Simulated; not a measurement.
# Si2Fe2Yb, PBE: a self-consistent calculation at fixed positions

Program: an electronic-structure code (development build), plane waves with its own PAW datasets. The cell is a known structure type with other elements put in, at an estimated volume. It was generated, and needn't be a real material.

## Input

Lengths are in Å, energies in eV and positions fractional. Keys for the starting density, mixing and convergence are left out.

```yaml
crystal:
  lattice:
    - [0.0, 3.80322491, 0.0]
    - [3.80322491, 0.0, 0.0]
    - [1.90161246, 1.90161246, -5.08156931]
  atoms:
    - { symbol: Si, position: [0.375, 0.375, 0.25] }
    - { symbol: Si, position: [0.625, 0.625, 0.75] }
    - { symbol: Fe, position: [0.75, 0.25, 0.5] }
    - { symbol: Fe, position: [0.25, 0.75, 0.5] }
    - { symbol: Yb, position: [0.0, 0.0, 0.0] }
kpoints:
  mp_grid: { grid: [5, 5, 4], shift: [0.5, 0.5, 0.5] }
magnetization:
  spin_polarized: false
scf:
  occupations: { method: fermi_dirac }
  lower_state_search: "off"
hamiltonian:
  pseudopotentials: { kind: paw }
  xc: pbe
basis:
  ecutwfc: 420
```

## Result

- Free energy: -24030.3502 eV per cell, -4806.0700 eV per atom (its zero depends on the PAW datasets)
- Energy extrapolated to zero smearing: -24030.2128 eV per cell
- Valence electrons: 64
- k-points at the start of the run: 30
- Spin: not polarised

Electrons near each atom are the smooth valence density's integral over a sphere (radii in Å: Si 1.40, Fe 1.40, Yb 1.40). The spheres may overlap, only waves up to 11 Å⁻¹ are summed, and the values aren't ionic charges.

| Atom | Electrons |
|---|---|
| Si 1 | 3.92 |
| Si 2 | 3.92 |
| Fe 3 | 16.20 |
| Fe 4 | 16.20 |
| Yb 5 | 22.13 |

Long-wave Fourier components of the smooth valence density, as its integral over the cell times exp(-iG·r), in electrons:

| h k l | d, Å | Re | Im |
|---|---|---|---|
| 0 0 1 | 5.082 | -7.75 | 0.00 |
| 0 1 0 | 3.562 | 15.7 | 0.00 |
| 0 1 1 | 3.562 | 15.7 | 0.00 |
| 1 0 0 | 3.562 | 15.7 | 0.00 |
| 1 0 1 | 3.562 | 15.7 | 0.00 |
| 1 1 1 | 2.689 | -4.59 | 0.00 |
| 1 -1 0 | 2.689 | -4.59 | 0.00 |
| 0 0 2 | 2.541 | 33.9 | 0.00 |
| 0 1 2 | 2.530 | 15.5 | 0.00 |
| 0 1 -1 | 2.530 | 15.5 | 0.00 |
| 1 0 2 | 2.530 | 15.5 | 0.00 |
| 1 0 -1 | 2.530 | 15.5 | 0.00 |
| 1 1 0 | 2.377 | 33.4 | 0.00 |
| 1 1 2 | 2.377 | 33.4 | 0.00 |

This state isn't known to be the ground state.
